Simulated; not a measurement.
# Ag4Hg2S4, PBEsol: a self-consistent calculation at fixed positions

Program: an electronic-structure code (development build), plane waves with its own PAW datasets. The cell is a slab in vacuum. It was generated, and needn't be a real material.

## Input

Lengths are in Å, energies in eV and positions fractional. Keys for the starting density, mixing and convergence are left out.

```yaml
crystal:
  lattice:
    - [6.750486, 0.0, 0.0]
    - [-1.224394, 3.965006, 0.0]
    - [0.0, 0.0, 21.54599749]
  atoms:
    - { symbol: Ag, position: [0.407299, 0.635954, 0.53520397] }
    - { symbol: Ag, position: [0.103498, 0.414456, 0.33829881] }
    - { symbol: Ag, position: [0.593354, 0.359181, 0.41575005] }
    - { symbol: Ag, position: [0.910798, 0.641049, 0.6191814] }
    - { symbol: Hg, position: [0.986826, 0.994847, 0.47456025] }
    - { symbol: Hg, position: [0.493797, 0.98589, 0.66818584] }
    - { symbol: S, position: [0.241689, 0.1813, 0.62271021] }
    - { symbol: S, position: [0.253064, 0.797108, 0.42568545] }
    - { symbol: S, position: [0.771397, 0.823962, 0.33181416] }
    - { symbol: S, position: [0.72493, 0.213289, 0.53222808] }
kpoints:
  mp_grid: { grid: [3, 5, 1], shift: [0.0, 0.5, 0.0] }
magnetization:
  spin_polarized: false
scf:
  occupations: { method: fermi_dirac }
hamiltonian:
  pseudopotentials: { kind: paw }
  xc: pbesol
basis:
  ecutwfc: 420
efield:
  axis: 3
  dipole_correction: true
```

## Result

- Free energy: -60960.4686 eV per cell, -6096.0469 eV per atom (its zero depends on the PAW datasets)
- Energy extrapolated to zero smearing: -60960.3539 eV per cell
- Valence electrons: 140
- k-points at the start of the run: 8
- Spin: not polarised

Electrons near each atom are the smooth valence density's integral over a sphere (radii in Å: Ag 1.40, Hg 1.40, S 1.32). The spheres may overlap, only waves up to 11 Å⁻¹ are summed, and the values aren't ionic charges.

| Atom | Electrons |
|---|---|
| Ag 1 | 17.86 |
| Ag 2 | 17.82 |
| Ag 3 | 17.82 |
| Ag 4 | 17.82 |
| Hg 5 | 18.51 |
| Hg 6 | 18.54 |
| S 7 | 5.22 |
| S 8 | 5.20 |
| S 9 | 4.95 |
| S 10 | 5.13 |

Long-wave Fourier components of the smooth valence density, as its integral over the cell times exp(-iG·r), in electrons:

| h k l | d, Å | Re | Im |
|---|---|---|---|
| 0 0 1 | 21.546 | -106 | 3.00 |
| 0 0 2 | 10.773 | 32.8 | -2.64 |
| 0 0 3 | 7.182 | 20.5 | -1.76 |
| 1 0 0 | 6.450 | -0.46 | -0.42 |
| 1 0 1 | 6.179 | -2.52 | -16.8 |
| 1 0 -1 | 6.179 | 2.69 | 15.7 |
| 1 0 2 | 5.534 | 1.50 | 14.1 |
| 1 0 -2 | 5.534 | -1.89 | -10.3 |
| 0 0 4 | 5.386 | -23.8 | 7.63 |
| 1 0 3 | 4.799 | 5.49 | 6.72 |
| 1 0 -3 | 4.799 | -1.64 | -7.67 |
| 0 0 5 | 4.309 | -3.98 | -11.0 |
| 1 0 4 | 4.134 | -13.0 | -21.8 |
| 1 0 -4 | 4.134 | 7.29 | 12.1 |

This state isn't known to be the ground state.
